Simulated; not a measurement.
# LiS, PBE0: a self-consistent calculation at fixed positions

Program: an electronic-structure code (development build), plane waves with its own PAW datasets. The cell is a known structure type with other elements put in, at an estimated volume. It was generated, and needn't be a real material.

## Input

Lengths are in Å, energies in eV and positions fractional. Keys for the starting density, mixing and convergence are left out.

```yaml
crystal:
  lattice:
    - [0.0, 2.574766, 2.574766]
    - [2.574766, 0.0, 2.574766]
    - [2.574766, 2.574766, 0.0]
  atoms:
    - { symbol: Li, position: [0.0, 0.0, 0.0] }
    - { symbol: S, position: [0.5, 0.5, 0.5] }
kpoints:
  mp_grid: { grid: [4, 4, 4], shift: [0, 0, 0] }
magnetization:
  spin_polarized: false
scf:
  occupations: { method: fermi_dirac }
hamiltonian:
  pseudopotentials: { kind: paw }
  xc: pbe0
basis:
  ecutwfc: 420
```

## Result

The hybrid ran on the mesh above. Its free energy and density were then corrected to a 6×6×6 mesh, by adding the change that a PBE run showed between the two meshes.

- Free energy: -1108.2015 eV per cell, -554.1007 eV per atom (its zero depends on the PAW datasets)
- Valence electrons: 9
- k-points at the start of the run: 8
- Spin: not polarised

Electrons near each atom are the smooth valence density's integral over a sphere (radii in Å: Li 1.40, S 1.32). The spheres may overlap, only waves up to 11 Å⁻¹ are summed, and the values aren't ionic charges.

| Atom | Electrons |
|---|---|
| Li 1 | 2.78 |
| S 2 | 5.06 |

Long-wave Fourier components of the smooth valence density, as its integral over the cell times exp(-iG·r), in electrons:

| h k l | d, Å | Re | Im |
|---|---|---|---|
| 0 0 1 | 2.973 | -0.69 | 0.00 |
| 0 1 0 | 2.973 | -0.69 | 0.00 |
| 1 0 0 | 2.973 | -0.69 | 0.00 |
| 1 1 1 | 2.973 | -0.69 | 0.00 |
| 0 1 1 | 2.575 | 3.53 | 0.00 |
| 1 0 1 | 2.575 | 3.53 | 0.00 |
| 1 1 0 | 2.575 | 3.53 | 0.00 |
| 0 1 -1 | 1.821 | 1.86 | 0.00 |
| 1 0 -1 | 1.821 | 1.86 | 0.00 |
| 1 1 2 | 1.821 | 1.86 | 0.00 |
| 1 2 1 | 1.821 | 1.86 | 0.00 |
| 1 -1 0 | 1.821 | 1.86 | 0.00 |
| 2 1 1 | 1.821 | 1.86 | 0.00 |
| 0 1 2 | 1.553 | 1.22 | 0.00 |

This state isn't known to be the ground state.
